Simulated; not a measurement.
# Li4Cl4, BLYP: a self-consistent calculation at fixed positions

Program: an electronic-structure code (development build), plane waves with its own PAW datasets. The cell is a known structure type with other elements put in, at an estimated volume, with no exact symmetry. It was generated, and needn't be a real material.

## Input

Lengths are in Å, energies in eV and positions fractional. Keys for the starting density, mixing and convergence are left out.

```yaml
crystal:
  lattice:
    - [-2.59995177, -0.0090492, 2.5927114]
    - [2.58765768, -5.18997747, 2.59851672]
    - [2.62776278, 5.21198316, 2.60242401]
  atoms:
    - { symbol: Li, position: [0.925689, 0.973759, 0.005201] }
    - { symbol: Li, position: [0.030974, 0.495906, 0.507353] }
    - { symbol: Li, position: [0.452889, 0.007965, 0.460565] }
    - { symbol: Li, position: [0.488361, 0.542593, 0.033924] }
    - { symbol: Cl, position: [0.983064, 0.261511, 0.782907] }
    - { symbol: Cl, position: [0.994491, 0.754875, 0.250779] }
    - { symbol: Cl, position: [0.492382, 0.294693, 0.263983] }
    - { symbol: Cl, position: [0.566976, 0.73311, 0.751716] }
kpoints:
  mp_grid: { grid: [5, 3, 3], shift: [0.0, 0.5, 0.5] }
magnetization:
  spin_polarized: false
scf:
  occupations: { method: fermi_dirac }
  lower_state_search: "off"
hamiltonian:
  pseudopotentials: { kind: paw }
  xc: blyp
basis:
  ecutwfc: 420
```

## Result

- Free energy: -5173.0305 eV per cell, -646.6288 eV per atom (its zero depends on the PAW datasets)
- Energy extrapolated to zero smearing: -5173.0305 eV per cell
- Valence electrons: 40
- k-points at the start of the run: 23
- Spin: not polarised

Electrons near each atom are the smooth valence density's integral over a sphere (radii in Å: Li 1.40, Cl 1.28). The spheres may overlap, only waves up to 11 Å⁻¹ are summed, and the values aren't ionic charges.

| Atom | Electrons |
|---|---|
| Li 1 | 2.71 |
| Li 2 | 2.70 |
| Li 3 | 2.54 |
| Li 4 | 2.76 |
| Cl 5 | 6.24 |
| Cl 6 | 6.30 |
| Cl 7 | 6.28 |
| Cl 8 | 6.29 |

Long-wave Fourier components of the smooth valence density, as its integral over the cell times exp(-iG·r), in electrons:

| h k l | d, Å | Re | Im |
|---|---|---|---|
| 0 0 1 | 6.028 | 0.79 | -1.07 |
| 0 1 0 | 5.994 | -2.53 | 0.99 |
| 0 1 -1 | 5.201 | -0.03 | 0.40 |
| 0 1 1 | 3.683 | 0.40 | 0.59 |
| 1 0 0 | 3.672 | 0.22 | 2.07 |
| 0 1 -2 | 3.144 | -0.81 | -1.28 |
| 1 0 -1 | 3.143 | 2.92 | 0.65 |
| 1 1 0 | 3.132 | -0.50 | 0.71 |
| 1 -1 0 | 3.130 | 2.72 | 0.59 |
| 0 2 -1 | 3.130 | -3.13 | 0.83 |
| 1 0 1 | 3.129 | -1.38 | 2.80 |
| 0 0 2 | 3.014 | -7.12 | 2.05 |
| 1 1 -1 | 3.006 | -7.14 | 1.69 |
| 0 2 0 | 2.997 | -6.68 | 1.49 |

This state isn't known to be the ground state.
